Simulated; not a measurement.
# Ni4Al2, PBE: a self-consistent calculation at fixed positions

Program: an electronic-structure code (development build), plane waves with its own PAW datasets. The cell is a known structure type with other elements put in, then strained and with its atoms displaced. It was generated, and needn't be a real material.

## Input

Lengths are in Å, energies in eV and positions fractional. Keys for the starting density, mixing and convergence are left out.

```yaml
crystal:
  lattice:
    - [3.88354, 0.031004, -0.009695]
    - [-1.91492, 3.339274, -0.042302]
    - [-0.011736, -0.065906, 4.68649]
  atoms:
    - { symbol: Ni, position: [0.32163, 0.6358, 0.759453] }
    - { symbol: Ni, position: [0.666861, 0.334082, 0.252322] }
    - { symbol: Ni, position: [0.005298, 0.987678, 0.985608] }
    - { symbol: Ni, position: [0.046439, 0.002052, 0.461626] }
    - { symbol: Al, position: [0.35482, 0.703915, 0.262391] }
    - { symbol: Al, position: [0.667917, 0.338168, 0.737639] }
kpoints:
  mp_grid: { grid: [5, 5, 4], shift: [0.5, 0.0, 0.0] }
magnetization:
  spin_polarized: false
scf:
  occupations: { method: fermi_dirac }
  lower_state_search: "off"
hamiltonian:
  pseudopotentials: { kind: paw }
  xc: pbe
basis:
  ecutwfc: 420
```

## Result

- Free energy: -24435.2717 eV per cell, -4072.5453 eV per atom (its zero depends on the PAW datasets)
- Energy extrapolated to zero smearing: -24435.2218 eV per cell
- Valence electrons: 78
- k-points at the start of the run: 51
- Spin: not polarised

Electrons near each atom are the smooth valence density's integral over a sphere (radii in Å: Ni 1.38, Al 1.40). The spheres may overlap, only waves up to 11 Å⁻¹ are summed, and the values aren't ionic charges.

| Atom | Electrons |
|---|---|
| Ni 1 | 18.38 |
| Ni 2 | 18.47 |
| Ni 3 | 18.27 |
| Ni 4 | 18.39 |
| Al 5 | 3.23 |
| Al 6 | 3.08 |

Long-wave Fourier components of the smooth valence density, as its integral over the cell times exp(-iG·r), in electrons:

| h k l | d, Å | Re | Im |
|---|---|---|---|
| 0 0 1 | 4.685 | 0.85 | -2.40 |
| 1 0 0 | 3.384 | 13.8 | -5.06 |
| 0 1 0 | 3.353 | 11.3 | -0.56 |
| 1 -1 0 | 3.338 | 14.4 | -4.86 |
| 1 0 -1 | 2.767 | -21.0 | 3.28 |
| 0 1 -1 | 2.764 | 20.5 | 6.01 |
| 1 -1 1 | 2.731 | -22.8 | 2.56 |
| 1 0 1 | 2.720 | 22.1 | 1.45 |
| 1 -1 -1 | 2.706 | 23.8 | 3.31 |
| 0 1 1 | 2.691 | -20.5 | -2.11 |
| 0 0 2 | 2.342 | -1.68 | 9.37 |
| 1 1 0 | 1.951 | 39.8 | 0.09 |
| 0 1 -2 | 1.946 | 31.4 | -3.76 |
| 1 0 -2 | 1.943 | 25.8 | -8.32 |

This state isn't known to be the ground state.
